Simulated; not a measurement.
# CoTi, a composed functional: a self-consistent calculation at fixed positions

Program: an electronic-structure code (development build), plane waves with its own PAW datasets. The system is an isolated atom, molecule or cluster in a periodic box.

## Input

Lengths are in Å, energies in eV and positions fractional. Keys for the starting density, mixing and convergence are left out.

```yaml
crystal:
  lattice:
    - [9.903476, 0.0, 0.0]
    - [0.0, 12.85146, 0.0]
    - [0.0, 0.0, 14.303076]
  atoms:
    - { symbol: Co, position: [0.705492, 0.476895, 0.729085] }
    - { symbol: Ti, position: [0.761541, 0.360335, 0.477433] }
kpoints:
  mp_grid: { grid: [1, 1, 1], shift: [0.0, 0.0, 0.0] }
magnetization:
  spin_polarized: false
scf:
  occupations: { method: fermi_dirac }
  lower_state_search: "off"
hamiltonian:
  pseudopotentials: { kind: paw }
  xc:
    exchange: { pbe: { weight: 1.0, kappa: 0.465, mu: 0.1464 } }
    correlation: pbe
basis:
  ecutwfc: 420
```

## Result

- Free energy: -7555.6102 eV per cell, -3777.8051 eV per atom (its zero depends on the PAW datasets)
- Energy extrapolated to zero smearing: -7555.0835 eV per cell
- Valence electrons: 29
- k-points at the start of the run: 1
- Spin: not polarised

Electrons near each atom are the smooth valence density's integral over a sphere (radii in Å: Co 1.39, Ti 1.40). The spheres may overlap, only waves up to 11 Å⁻¹ are summed, and the values aren't ionic charges.

| Atom | Electrons |
|---|---|
| Co 1 | 15.78 |
| Ti 2 | 10.32 |

Long-wave Fourier components of the smooth valence density, as its integral over the cell times exp(-iG·r), in electrons:

| h k l | d, Å | Re | Im |
|---|---|---|---|
| 0 0 1 | 14.303 | -13.7 | 15.1 |
| 0 1 0 | 12.851 | -23.9 | -11.2 |
| 1 0 0 | 9.903 | -3.74 | 27.0 |
| 0 1 1 | 9.559 | 10.5 | -6.37 |
| 0 1 -1 | 9.559 | 8.01 | 23.9 |
| 1 0 1 | 8.142 | -14.1 | -17.3 |
| 1 0 -1 | 8.142 | 13.8 | -8.27 |
| 1 1 0 | 7.845 | 14.4 | -22.2 |
| 1 -1 0 | 7.845 | -6.60 | -22.3 |
| 0 0 2 | 7.152 | -5.22 | -1.38 |
| 1 1 1 | 6.878 | 4.99 | 14.6 |
| 1 1 -1 | 6.878 | -21.7 | 3.67 |
| 1 -1 1 | 6.878 | 22.9 | 11.4 |
| 1 -1 -1 | 6.878 | -6.63 | 4.94 |

This state isn't known to be the ground state.
